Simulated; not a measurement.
# NiNaH3, PBEsol: a self-consistent calculation at fixed positions

Program: an electronic-structure code (development build), plane waves with its own PAW datasets. The cell is disordered. It was generated, and needn't be a real material.

## Input

Lengths are in Å, energies in eV and positions fractional. Keys for the starting density, mixing and convergence are left out.

```yaml
crystal:
  lattice:
    - [4.128854, -0.376829, 0.269384]
    - [0.193412, 3.197012, -0.40447]
    - [0.426965, 0.248181, 3.459598]
  atoms:
    - { symbol: Ni, position: [0.238074, 0.150711, 0.073024] }
    - { symbol: Na, position: [0.80907, 0.494321, 0.681469] }
    - { symbol: H, position: [0.656774, 0.004245, 0.057879] }
    - { symbol: H, position: [0.491832, 0.974919, 0.610068] }
    - { symbol: H, position: [0.82793, 0.972674, 0.2927] }
kpoints:
  mp_grid: { grid: [5, 6, 5], shift: [0.5, 0.0, 0.5] }
magnetization:
  spin_polarized: false
scf:
  occupations: { method: fermi_dirac, width: 0.0369 }
  lower_state_search: "off"
hamiltonian:
  pseudopotentials: { kind: paw }
  xc: pbesol
basis:
  ecutwfc: 420
```

## Result

- Free energy: -7325.1912 eV per cell, -1465.0382 eV per atom (its zero depends on the PAW datasets)
- Energy extrapolated to zero smearing: -7325.1875 eV per cell
- Valence electrons: 30
- k-points at the start of the run: 76
- Spin: not polarised

Electrons near each atom are the smooth valence density's integral over a sphere (radii in Å: Ni 1.38, Na 1.40, H 0.66). The spheres may overlap, only waves up to 11 Å⁻¹ are summed, and the values aren't ionic charges.

| Atom | Electrons |
|---|---|
| Ni 1 | 17.38 |
| Na 2 | 8.55 |
| H 3 | 0.59 |
| H 4 | 0.57 |
| H 5 | 0.63 |

Long-wave Fourier components of the smooth valence density, as the integral over the cell of the density times exp(-iG·r), in electrons:

| h k l | d, Å | Re | Im |
|---|---|---|---|
| 1 0 0 | 4.086 | 2.98 | -7.13 |
| 0 0 1 | 3.435 | 9.94 | -0.44 |
| 0 1 0 | 3.223 | 3.45 | -11.4 |
| 1 0 1 | 2.895 | -10.7 | -13.0 |
| 1 -1 0 | 2.569 | 7.64 | -11.3 |
| 1 1 0 | 2.494 | -12.0 | -12.8 |
| 1 0 -1 | 2.426 | 9.73 | -13.9 |
| 0 1 -1 | 2.399 | 12.8 | 0.16 |
| 0 1 1 | 2.305 | 4.59 | -17.1 |
| 1 -1 1 | 2.216 | 12.2 | -9.75 |
| 1 1 1 | 2.097 | -4.48 | -2.16 |
| 2 0 0 | 2.043 | -14.5 | 2.12 |
| 1 1 -1 | 1.948 | -8.37 | -5.20 |
| 1 -1 -1 | 1.929 | 6.33 | 3.49 |

This state isn't known to be the ground state. Spin polarisation was switched off, and a magnetic state may lie much lower.
